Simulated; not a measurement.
# Tl2Au6Rb4Si, a composed functional: a self-consistent calculation at fixed positions

Program: an electronic-structure code (development build), plane waves with its own PAW datasets. The cell is a crystal's, with a point defect. It was generated, and needn't be a real material.

## Input

Lengths are in Å, energies in eV and positions fractional. Keys for the starting density, mixing and convergence are left out.

```yaml
crystal:
  lattice:
    - [5.739148, 0.063005, 0.031645]
    - [0.075048, 6.700601, 0.052013]
    - [0.050571, 0.069782, 9.135075]
  atoms:
    - { symbol: Tl, position: [0.25027, 0.492638, 0.56655] }
    - { symbol: Tl, position: [0.728592, 0.512751, 0.439072] }
    - { symbol: Au, position: [0.273766, 0.197568, 0.795558] }
    - { symbol: Au, position: [0.263351, 0.788516, 0.793272] }
    - { symbol: Au, position: [0.712202, 0.774144, 0.228201] }
    - { symbol: Au, position: [0.741788, 0.201989, 0.185913] }
    - { symbol: Au, position: [0.013844, 0.997994, 0.987186] }
    - { symbol: Au, position: [0.517231, 0.002917, 0.985337] }
    - { symbol: Rb, position: [0.250189, 0.995812, 0.3648] }
    - { symbol: Rb, position: [0.772532, 0.002826, 0.626113] }
    - { symbol: Rb, position: [0.261925, 0.500646, 0.122158] }
    - { symbol: Rb, position: [0.749979, 0.506265, 0.86619] }
    - { symbol: Si, position: [0.431389, 0.376212, 0.395594] }
kpoints:
  mp_grid: { grid: [3, 3, 2], shift: [0.5, 0.0, 0.0] }
magnetization:
  spin_polarized: false
scf:
  occupations: { method: fermi_dirac, width: 0.0708 }
  lower_state_search: "off"
hamiltonian:
  pseudopotentials: { kind: paw }
  xc: { exchange: { slater: 0.62, b88: 0.38 }, correlation: pbe }
basis:
  ecutwfc: 420
```

## Result

- Free energy: -113369.7754 eV per cell, -8720.7520 eV per atom (its zero depends on the PAW datasets)
- Energy extrapolated to zero smearing: -113369.7266 eV per cell
- Valence electrons: 180
- k-points at the start of the run: 10
- Spin: not polarised

Electrons near each atom are the smooth valence density's integral over a sphere (radii in Å: Tl 1.40, Au 1.40, Rb 1.40, Si 1.40). The spheres may overlap, only waves up to 11 Å⁻¹ are summed, and the values aren't ionic charges.

| Atom | Electrons |
|---|---|
| Tl 1 | 11.69 |
| Tl 2 | 11.78 |
| Au 3 | 17.90 |
| Au 4 | 17.84 |
| Au 5 | 17.81 |
| Au 6 | 17.80 |
| Au 7 | 17.84 |
| Au 8 | 17.90 |
| Rb 9 | 7.51 |
| Rb 10 | 7.46 |
| Rb 11 | 7.51 |
| Rb 12 | 7.46 |
| Si 13 | 4.67 |

Long-wave Fourier components of the smooth valence density, as its integral over the cell times exp(-iG·r), in electrons:

| h k l | d, Å | Re | Im |
|---|---|---|---|
| 0 0 1 | 9.134 | 30.5 | 1.65 |
| 0 1 0 | 6.699 | 26.8 | -0.55 |
| 1 0 0 | 5.738 | -12.1 | -1.29 |
| 0 1 1 | 5.441 | 39.9 | 2.24 |
| 0 1 -1 | 5.363 | 38.6 | -7.66 |
| 1 0 1 | 4.883 | 48.3 | 3.83 |
| 1 0 -1 | 4.835 | -47.6 | -3.34 |
| 0 0 2 | 4.567 | -8.55 | 8.00 |
| 1 1 0 | 4.406 | 0.85 | -0.72 |
| 1 -1 0 | 4.311 | 3.57 | -0.59 |
| 1 1 1 | 3.997 | 6.11 | -0.26 |
| 1 1 -1 | 3.940 | -2.24 | -1.21 |
| 1 -1 -1 | 3.901 | -16.9 | 3.23 |
| 1 -1 1 | 3.896 | 2.43 | -2.99 |

This state isn't known to be the ground state.
